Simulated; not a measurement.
# Fe5Dy, r2SCAN: a self-consistent calculation at fixed positions

Program: an electronic-structure code (development build), plane waves with its own PAW datasets. The cell is a known structure type with other elements put in, then strained and with its atoms displaced. It was generated, and needn't be a real material.

## Input

Lengths are in Å, energies in eV and positions fractional. Keys for the starting density, mixing and convergence are left out.

```yaml
crystal:
  lattice:
    - [2.516881, 4.356837, 0.009944]
    - [-2.525551, 4.361843, 0.017454]
    - [-0.006095, 0.012839, 4.108533]
  atoms:
    - { symbol: Fe, position: [0.456585, 0.554128, 0.49456] }
    - { symbol: Fe, position: [0.450046, 0.016375, 0.51073] }
    - { symbol: Fe, position: [0.993535, 0.496525, 0.511059] }
    - { symbol: Dy, position: [0.997506, 0.039649, 0.001281] }
    - { symbol: Fe, position: [0.313605, 0.374381, 0.001571] }
    - { symbol: Fe, position: [0.708121, 0.67523, 0.969406] }
kpoints:
  mp_grid: { grid: [4, 4, 5], shift: [0.0, 0.5, 0.0] }
magnetization:
  spin_polarized: false
scf:
  occupations: { method: gaussian, width: 0.0104 }
  lower_state_search: standard
hamiltonian:
  pseudopotentials: { kind: paw }
  xc: r2scan
basis:
  ecutwfc: 500
```

## Result

- Free energy: -33037.1380 eV per cell, -5506.1897 eV per atom (its zero depends on the PAW datasets)
- Energy extrapolated to zero smearing: -33037.1374 eV per cell
- Valence electrons: 100
- k-points at the start of the run: 40
- Spin: not polarised

Electrons near each atom are the smooth valence density's integral over a sphere (radii in Å: Fe 1.40, Dy 1.40). The spheres may overlap, only waves up to 11 Å⁻¹ are summed, and the values aren't ionic charges.

| Atom | Electrons |
|---|---|
| Fe 1 | 15.81 |
| Fe 2 | 15.84 |
| Fe 3 | 15.98 |
| Dy 4 | 17.88 |
| Fe 5 | 15.81 |
| Fe 6 | 15.84 |

Long-wave Fourier components of the smooth valence density, as its integral over the cell times exp(-iG·r), in electrons:

| h k l | d, Å | Re | Im |
|---|---|---|---|
| 0 1 0 | 4.369 | -13.3 | 1.42 |
| 1 0 0 | 4.361 | -5.50 | -6.45 |
| 1 1 0 | 4.359 | -13.2 | -4.76 |
| 0 0 1 | 4.109 | 1.79 | 3.65 |
| 0 1 1 | 3.001 | 8.03 | -4.29 |
| 1 1 1 | 2.999 | 12.4 | 0.40 |
| 1 0 1 | 2.991 | 13.5 | 6.46 |
| 1 0 -1 | 2.990 | 17.8 | 6.84 |
| 0 1 -1 | 2.984 | 11.7 | -2.92 |
| 1 1 -1 | 2.981 | 8.88 | 7.66 |
| 1 -1 0 | 2.521 | 18.8 | 6.11 |
| 1 2 0 | 2.520 | 19.1 | -8.80 |
| 2 1 0 | 2.516 | 18.1 | -5.99 |
| 0 2 0 | 2.184 | 27.9 | -9.93 |

This state isn't known to be the ground state.
